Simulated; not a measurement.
# Pt4Zr4P4, a composed functional: a self-consistent calculation at fixed positions

Program: an electronic-structure code (development build), plane waves with its own PAW datasets. The cell is a known structure type with other elements put in, then strained and with its atoms displaced. It was generated, and needn't be a real material.

## Input

Lengths are in Å, energies in eV and positions fractional. Keys for the starting density, mixing and convergence are left out.

```yaml
crystal:
  lattice:
    - [6.618488, 0.02824, 0.078148]
    - [0.01686, 3.969179, -0.010196]
    - [0.089964, -0.019659, 7.692595]
  atoms:
    - { symbol: Pt, position: [0.134944, 0.236293, 0.060301] }
    - { symbol: Pt, position: [0.365197, 0.747651, 0.565971] }
    - { symbol: Pt, position: [0.636144, 0.242539, 0.428794] }
    - { symbol: Pt, position: [0.866915, 0.748725, 0.937428] }
    - { symbol: Zr, position: [0.018732, 0.256163, 0.685265] }
    - { symbol: Zr, position: [0.470168, 0.746315, 0.18928] }
    - { symbol: Zr, position: [0.534502, 0.247572, 0.810584] }
    - { symbol: Zr, position: [0.97568, 0.747853, 0.322417] }
    - { symbol: P, position: [0.251062, 0.257242, 0.373663] }
    - { symbol: P, position: [0.235425, 0.734588, 0.879633] }
    - { symbol: P, position: [0.749611, 0.249651, 0.12864] }
    - { symbol: P, position: [0.747027, 0.751939, 0.619205] }
kpoints:
  mp_grid: { grid: [3, 5, 3], shift: [0.5, 0.0, 0.0] }
magnetization:
  spin_polarized: false
scf:
  occupations: { method: gaussian, width: 0.0322 }
  lower_state_search: "off"
hamiltonian:
  pseudopotentials: { kind: paw }
  xc: { exchange: rpbe, correlation: none }
basis:
  ecutwfc: 420
```

## Result

- Free energy: -69143.4314 eV per cell, -5761.9526 eV per atom (its zero depends on the PAW datasets)
- Energy extrapolated to zero smearing: -69143.4296 eV per cell
- Valence electrons: 140
- k-points at the start of the run: 23
- Spin: not polarised

Electrons near each atom are the smooth valence density's integral over a sphere (radii in Å: Pt 1.40, Zr 1.40, P 1.39). The spheres may overlap, only waves up to 11 Å⁻¹ are summed, and the values aren't ionic charges.

| Atom | Electrons |
|---|---|
| Pt 1 | 17.18 |
| Pt 2 | 17.14 |
| Pt 3 | 17.21 |
| Pt 4 | 17.18 |
| Zr 5 | 10.06 |
| Zr 6 | 10.05 |
| Zr 7 | 10.01 |
| Zr 8 | 10.06 |
| P 9 | 4.89 |
| P 10 | 4.93 |
| P 11 | 4.92 |
| P 12 | 4.91 |

Long-wave Fourier components of the smooth valence density, as its integral over the cell times exp(-iG·r), in electrons:

| h k l | d, Å | Re | Im |
|---|---|---|---|
| 0 0 1 | 7.691 | -0.46 | -0.35 |
| 1 0 0 | 6.617 | 0.72 | 0.62 |
| 1 0 1 | 5.075 | 22.2 | 0.50 |
| 1 0 -1 | 4.959 | 22.4 | -1.29 |
| 0 1 0 | 3.969 | 0.62 | 0.06 |
| 0 0 2 | 3.845 | 15.2 | 1.30 |
| 0 1 -1 | 3.535 | 1.21 | 0.23 |
| 0 1 1 | 3.519 | -0.10 | -1.27 |
| 1 1 0 | 3.417 | 1.10 | 0.30 |
| 1 -1 0 | 3.391 | -1.00 | -0.02 |
| 1 0 2 | 3.359 | -18.5 | -0.27 |
| 2 0 0 | 3.308 | 10.3 | -0.29 |
| 1 0 -2 | 3.291 | 22.3 | -1.53 |
| 1 1 1 | 3.131 | -22.8 | -1.51 |

This state isn't known to be the ground state.
